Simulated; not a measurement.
# Gd4Sn2S10, r2SCAN: a self-consistent calculation at fixed positions

Program: an electronic-structure code (development build), plane waves with its own PAW datasets. The cell is strained, with displaced atoms. It was generated, and needn't be a real material.

## Input

Lengths are in Å, energies in eV and positions fractional. Keys for the starting density, mixing and convergence are left out.

```yaml
crystal:
  lattice:
    - [7.778421, 0.163599, 0.097]
    - [0.238851, 11.687479, -0.219504]
    - [0.047938, -0.074303, 3.751778]
  atoms:
    - { symbol: Gd, position: [0.456698, 0.169524, 0.527595] }
    - { symbol: Gd, position: [0.534865, 0.830253, 0.496599] }
    - { symbol: Gd, position: [0.973426, 0.327301, 0.515883] }
    - { symbol: Gd, position: [0.031806, 0.668411, 0.484906] }
    - { symbol: Sn, position: [0.999111, 0.005692, 0.98118] }
    - { symbol: Sn, position: [0.49521, 0.498378, 0.008851] }
    - { symbol: S, position: [0.822092, 0.088489, 0.499959] }
    - { symbol: S, position: [0.174745, 0.919321, 0.494525] }
    - { symbol: S, position: [0.333168, 0.403332, 0.521383] }
    - { symbol: S, position: [0.673523, 0.59281, 0.49582] }
    - { symbol: S, position: [0.175551, 0.188932, 0.988733] }
    - { symbol: S, position: [0.828667, 0.802053, 0.990459] }
    - { symbol: S, position: [0.669895, 0.292443, 0.99349] }
    - { symbol: S, position: [0.331659, 0.691249, 0.982327] }
    - { symbol: S, position: [0.501716, 0.997216, 0.989326] }
    - { symbol: S, position: [0.00825, 0.497045, 0.006848] }
kpoints:
  mp_grid: { grid: [3, 2, 5], shift: [0.0, 0.0, 0.0] }
magnetization:
  spin_polarized: false
scf:
  occupations: { method: fermi_dirac }
  lower_state_search: standard
hamiltonian:
  pseudopotentials: { kind: paw }
  xc: r2scan
basis:
  ecutwfc: 500
```

## Result

- Free energy: -58512.3969 eV per cell, -3657.0248 eV per atom (its zero depends on the PAW datasets)
- Energy extrapolated to zero smearing: -58512.0052 eV per cell
- Valence electrons: 160
- k-points at the start of the run: 16
- Spin: not polarised

Electrons near each atom are the smooth valence density's integral over a sphere (radii in Å: Gd 1.40, Sn 1.40, S 1.32). The spheres may overlap, only waves up to 11 Å⁻¹ are summed, and the values aren't ionic charges.

| Atom | Electrons |
|---|---|
| Gd 1 | 15.78 |
| Gd 2 | 15.75 |
| Gd 3 | 15.74 |
| Gd 4 | 15.74 |
| Sn 5 | 12.25 |
| Sn 6 | 12.17 |
| S 7 | 5.39 |
| S 8 | 5.39 |
| S 9 | 5.39 |
| S 10 | 5.33 |
| S 11 | 5.43 |
| S 12 | 5.36 |
| S 13 | 5.33 |
| S 14 | 5.36 |
| S 15 | 5.43 |
| S 16 | 5.40 |

Long-wave Fourier components of the smooth valence density, as its integral over the cell times exp(-iG·r), in electrons:

| h k l | d, Å | Re | Im |
|---|---|---|---|
| 0 1 0 | 11.673 | 0.96 | -1.24 |
| 1 0 0 | 7.771 | -0.20 | -1.74 |
| 1 1 0 | 6.599 | -6.28 | -0.05 |
| 1 -1 0 | 6.346 | -2.13 | 1.22 |
| 0 2 0 | 5.837 | -6.13 | -2.07 |
| 1 2 0 | 4.764 | -5.50 | -2.17 |
| 1 -2 0 | 4.575 | 5.84 | 0.58 |
| 0 3 0 | 3.891 | 0.85 | 0.09 |
| 2 0 0 | 3.886 | 55.9 | 0.84 |
| 0 0 1 | 3.749 | -22.8 | 3.91 |
| 2 1 0 | 3.734 | 11.4 | 0.17 |
| 2 -1 0 | 3.641 | -13.8 | 0.26 |
| 0 1 -1 | 3.611 | -4.51 | -2.74 |
| 1 3 0 | 3.540 | 51.1 | -0.70 |

This state isn't known to be the ground state.
